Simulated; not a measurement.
# RbSe, PBE: a self-consistent calculation at fixed positions

Program: an electronic-structure code (development build), plane waves with its own PAW datasets. The system is an isolated atom, molecule or cluster in a periodic box.

## Input

Lengths are in Å, energies in eV and positions fractional. Keys for the starting density, mixing and convergence are left out.

```yaml
crystal:
  lattice:
    - [12.882683, 0.0, 0.0]
    - [0.0, 15.096983, 0.0]
    - [0.0, 0.0, 11.421455]
  atoms:
    - { symbol: Rb, position: [0.979291, 0.076857, 0.843137] }
    - { symbol: Se, position: [0.832796, 0.341844, 0.700893] }
kpoints:
  mp_grid: { grid: [1, 1, 1], shift: [0.0, 0.0, 0.0] }
magnetization:
  spin_polarized: false
scf:
  occupations: { method: fermi_dirac, width: 0.0365 }
  lower_state_search: "off"
hamiltonian:
  pseudopotentials: { kind: paw }
  xc: pbe
basis:
  ecutwfc: 420
```

## Result

- Free energy: -8734.3184 eV per cell, -4367.1592 eV per atom (its zero depends on the PAW datasets)
- Energy extrapolated to zero smearing: -8734.2747 eV per cell
- Valence electrons: 25
- k-points at the start of the run: 1
- Spin: not polarised

Electrons near each atom are the smooth valence density's integral over a sphere (radii in Å: Rb 1.40, Se 1.40). The spheres may overlap, only waves up to 11 Å⁻¹ are summed, and the values aren't ionic charges.

| Atom | Electrons |
|---|---|
| Rb 1 | 7.40 |
| Se 2 | 14.63 |

Long-wave Fourier components of the smooth valence density, as its integral over the cell times exp(-iG·r), in electrons:

| h k l | d, Å | Re | Im |
|---|---|---|---|
| 0 1 0 | 15.097 | -1.77 | -17.5 |
| 1 0 0 | 12.883 | 15.9 | 15.1 |
| 0 0 1 | 11.421 | -0.53 | 21.9 |
| 1 1 0 | 9.800 | 14.5 | -16.8 |
| 1 -1 0 | 9.800 | -9.53 | 3.65 |
| 0 1 1 | 9.108 | 21.8 | -0.47 |
| 0 1 -1 | 9.108 | -9.26 | 4.53 |
| 1 0 1 | 8.546 | -11.9 | 10.1 |
| 1 0 -1 | 8.546 | 15.5 | -17.2 |
| 0 2 0 | 7.548 | -2.13 | 7.86 |
| 1 1 1 | 7.437 | 16.7 | 15.1 |
| 1 1 -1 | 7.437 | -13.4 | -9.69 |
| 1 -1 1 | 7.437 | 5.10 | -6.96 |
| 1 -1 -1 | 7.437 | 10.7 | 12.1 |

This state isn't known to be the ground state.
